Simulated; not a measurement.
# S4GeCdNi2, PBE +U: a self-consistent calculation at fixed positions

Program: an electronic-structure code (development build), plane waves with its own PAW datasets. The cell is a known structure type with other elements put in, at an estimated volume. It was generated, and needn't be a real material.

## Input

Lengths are in Å, energies in eV and positions fractional. Keys for the starting density, mixing and convergence are left out.

```yaml
crystal:
  lattice:
    - [0.0, 5.34941266, 0.0]
    - [5.34941266, 0.0, 0.0]
    - [2.67470633, 2.67470633, -5.13869356]
  atoms:
    - { symbol: S, position: [0.4, 0.4, 0.7358], spin: 0.0 }
    - { symbol: S, position: [0.6, 0.1358, 0.2642], spin: 0.0 }
    - { symbol: S, position: [0.8642, 0.8642, 0.7358], spin: 0.0 }
    - { symbol: S, position: [0.1358, 0.6, 0.2642], spin: 0.0 }
    - { symbol: Ge, position: [0.5, 0.5, 0.0], spin: 0.0 }
    - { symbol: Cd, position: [0.0, 0.0, 0.0], spin: 0.0 }
    - { symbol: Ni, position: [0.75, 0.25, 0.5], spin: 2.0 }
    - { symbol: Ni, position: [0.25, 0.75, 0.5], spin: -2.0 }
kpoints:
  mp_grid: { grid: [4, 4, 4], shift: [0.0, 0.0, 0.5] }
magnetization:
  spin_polarized: true
scf:
  occupations: { method: gaussian, width: 0.0784 }
hamiltonian:
  pseudopotentials: { kind: paw }
  xc: pbe
  hubbard:
    projectors: all-electron-ortho-atomic
    sites: [{ species: Ni, l: d, u_eff: 1.34 }]
basis:
  ecutwfc: 420
```

## Result

- Free energy: -27838.2208 eV per cell, -3479.7776 eV per atom (its zero depends on the PAW datasets)
- Energy extrapolated to zero smearing: -27838.2171 eV per cell
- Valence electrons: 94
- k-points at the start of the run: 12
- Spin: collinear
- Total spin moment of the cell: about -2.0 μB

Electrons near each atom are the smooth valence density's integral over a sphere (radii in Å: S 1.32, Ge 1.40, Cd 1.40, Ni 1.38). The spheres may overlap, only waves up to 11 Å⁻¹ are summed, and the values aren't ionic charges. The spin moments are the program's own, from other spheres that don't overlap.

| Atom | Electrons | Spin moment, μB |
|---|---|---|
| S 1 | 5.56 | -0.07 |
| S 2 | 5.56 | -0.07 |
| S 3 | 5.56 | -0.07 |
| S 4 | 5.56 | -0.07 |
| Ge 5 | 13.49 | 0.01 |
| Cd 6 | 18.96 | -0.01 |
| Ni 7 | 17.89 | -0.77 |
| Ni 8 | 17.89 | -0.77 |

Long-wave Fourier components of the smooth valence density, as its integral over the cell times exp(-iG·r), in electrons:

| h k l | d, Å | Re | Im |
|---|---|---|---|
| 0 0 1 | 5.139 | -4.92 | 0.00 |
| 0 1 0 | 4.745 | 3.75 | 0.00 |
| 0 1 1 | 4.745 | 3.75 | 0.00 |
| 1 0 0 | 4.745 | 3.75 | 0.00 |
| 1 0 1 | 4.745 | 3.75 | 0.00 |
| 1 1 1 | 3.783 | -3.76 | 0.00 |
| 1 -1 0 | 3.783 | -3.76 | 0.00 |
| 1 1 0 | 3.046 | 50.7 | 10.6 |
| 1 1 2 | 3.046 | 50.7 | -10.6 |
| 1 -1 1 | 3.046 | 50.7 | 10.6 |
| 1 -1 -1 | 3.046 | 50.7 | -10.6 |
| 0 1 2 | 2.885 | 4.66 | 0.00 |
| 0 1 -1 | 2.885 | 4.66 | 0.00 |
| 1 0 2 | 2.885 | 4.66 | 0.00 |

This state isn't known to be the ground state.
